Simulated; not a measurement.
# Ni2P2O6, PBE +U: a self-consistent calculation at fixed positions

Program: an electronic-structure code (development build), plane waves with its own PAW datasets. The cell is a known structure type with other elements put in, at an estimated volume. It was generated, and needn't be a real material.

## Input

Lengths are in Å, energies in eV and positions fractional. Keys for the starting density, mixing and convergence are left out.

```yaml
crystal:
  lattice:
    - [4.92165, 0.0, 0.0]
    - [-2.460825, 4.262275, 0.0]
    - [-2.460825, 1.420755, 5.241781]
  atoms:
    - { symbol: Ni, position: [0.0, 0.0, 0.0], spin: 2.0 }
    - { symbol: Ni, position: [0.5, 0.5, 0.5], spin: 2.0 }
    - { symbol: P, position: [0.25, 0.75, 0.75] }
    - { symbol: P, position: [0.75, 0.25, 0.25] }
    - { symbol: O, position: [0.9701, 0.4701, 0.75] }
    - { symbol: O, position: [0.5299, 0.75, 0.75] }
    - { symbol: O, position: [0.25, 0.0299, 0.75] }
    - { symbol: O, position: [0.0299, 0.5299, 0.25] }
    - { symbol: O, position: [0.4701, 0.25, 0.25] }
    - { symbol: O, position: [0.75, 0.9701, 0.25] }
kpoints:
  mp_grid: { grid: [5, 5, 4], shift: [0.5, 0.5, 0.0] }
magnetization:
  spin_polarized: true
scf:
  occupations: { method: cold, width: 0.0208 }
hamiltonian:
  pseudopotentials: { kind: paw }
  xc: pbe
  hubbard:
    projectors: all-electron-ortho-atomic
    sites:
      - { species: Ni, l: d, u_eff: 5.41 }
      - { species: O, l: p, u_eff: 0.0 }
    v: [{ species: [Ni, O], l: [d, p], v: 0.36, r_cut: 2.659 }]
basis:
  ecutwfc: 420
```

## Result

- Free energy: -16586.5823 eV per cell, -1658.6582 eV per atom (its zero depends on the PAW datasets)
- Energy extrapolated to zero smearing: -16586.5823 eV per cell
- Valence electrons: 82
- k-points at the start of the run: 33
- Spin: collinear
- Total spin moment of the cell: about 2.0 μB

Electrons near each atom are the smooth valence density's integral over a sphere (radii in Å: Ni 1.38, P 1.39, O 0.95). The spheres may overlap, only waves up to 11 Å⁻¹ are summed, and the values aren't ionic charges. The spin moments are the program's own, from other spheres that don't overlap.

| Atom | Electrons | Spin moment, μB |
|---|---|---|
| Ni 1 | 17.31 | 0.94 |
| Ni 2 | 17.31 | 0.94 |
| P 3 | 11.06 | 0.00 |
| P 4 | 11.06 | 0.00 |
| O 5 | 6.04 | 0.01 |
| O 6 | 6.05 | 0.01 |
| O 7 | 6.05 | 0.01 |
| O 8 | 6.04 | 0.01 |
| O 9 | 6.05 | 0.01 |
| O 10 | 6.05 | 0.01 |

Long-wave Fourier components of the smooth valence density, as its integral over the cell times exp(-iG·r), in electrons:

| h k l | d, Å | Re | Im |
|---|---|---|---|
| 0 1 0 | 4.114 | -0.03 | 0.00 |
| 1 0 0 | 4.114 | 0.03 | 0.00 |
| 0 1 1 | 3.747 | 19.0 | 0.00 |
| 1 0 -1 | 3.747 | 19.0 | 0.00 |
| 1 -1 0 | 3.747 | 18.9 | 0.00 |
| 0 1 -1 | 2.890 | 35.4 | 0.00 |
| 1 0 1 | 2.890 | 35.4 | 0.00 |
| 1 -1 -2 | 2.890 | 35.4 | 0.00 |
| 0 0 2 | 2.621 | -1.60 | 0.00 |
| 0 1 2 | 2.531 | 0.11 | 0.00 |
| 1 0 -2 | 2.531 | -0.11 | 0.00 |
| 1 1 0 | 2.461 | 16.4 | 0.00 |
| 1 -2 -1 | 2.461 | 16.2 | 0.00 |
| 2 -1 -1 | 2.461 | 16.2 | 0.00 |

This state isn't known to be the ground state.
